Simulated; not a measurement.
# TiMg, r2SCAN: a self-consistent calculation at fixed positions

Program: an electronic-structure code (development build), plane waves with its own PAW datasets. The cell is a known structure type with other elements put in, then strained and with its atoms displaced. It was generated, and needn't be a real material.

## Input

Lengths are in Å, energies in eV and positions fractional. Keys for the starting density, mixing and convergence are left out.

```yaml
crystal:
  lattice:
    - [3.253237, -0.020273, 0.003288]
    - [-0.020273, 3.262835, 0.02372]
    - [0.003288, 0.02372, 3.241261]
  atoms:
    - { symbol: Ti, position: [0.431045, 0.437017, 0.477443] }
    - { symbol: Mg, position: [0.967669, 0.951372, 0.986059] }
kpoints:
  mp_grid: { grid: [6, 6, 6], shift: [0.5, 0.5, 0.0] }
magnetization:
  spin_polarized: false
scf:
  occupations: { method: gaussian, width: 0.0223 }
  lower_state_search: "off"
hamiltonian:
  pseudopotentials: { kind: paw }
  xc: r2scan
basis:
  ecutwfc: 500
```

## Result

- Free energy: -4430.1265 eV per cell, -2215.0633 eV per atom (its zero depends on the PAW datasets)
- Energy extrapolated to zero smearing: -4430.1265 eV per cell
- Valence electrons: 22
- k-points at the start of the run: 108
- Spin: not polarised

Electrons near each atom are the smooth valence density's integral over a sphere (radii in Å: Ti 1.40, Mg 1.40). The spheres may overlap, only waves up to 11 Å⁻¹ are summed, and the values aren't ionic charges.

| Atom | Electrons |
|---|---|
| Ti 1 | 10.78 |
| Mg 2 | 9.31 |

Long-wave Fourier components of the smooth valence density, as its integral over the cell times exp(-iG·r), in electrons:

| h k l | d, Å | Re | Im |
|---|---|---|---|
| 0 1 0 | 3.262 | -0.05 | -0.75 |
| 1 0 0 | 3.253 | 0.27 | -1.76 |
| 0 0 1 | 3.241 | -0.25 | -0.44 |
| 1 -1 0 | 2.318 | 11.9 | -0.43 |
| 0 1 1 | 2.316 | 10.6 | 5.28 |
| 1 0 1 | 2.299 | 10.7 | 4.83 |
| 1 0 -1 | 2.293 | 11.5 | 2.32 |
| 1 1 0 | 2.289 | 9.19 | 7.14 |
| 0 1 -1 | 2.283 | 11.4 | 2.74 |
| 1 -1 -1 | 1.893 | 0.97 | -0.57 |
| 1 1 1 | 1.880 | 2.03 | -0.56 |
| 1 -1 1 | 1.878 | 1.14 | -0.86 |
| 1 1 -1 | 1.860 | 1.60 | -0.53 |
| 0 2 0 | 1.631 | 6.69 | 5.50 |

This state isn't known to be the ground state.
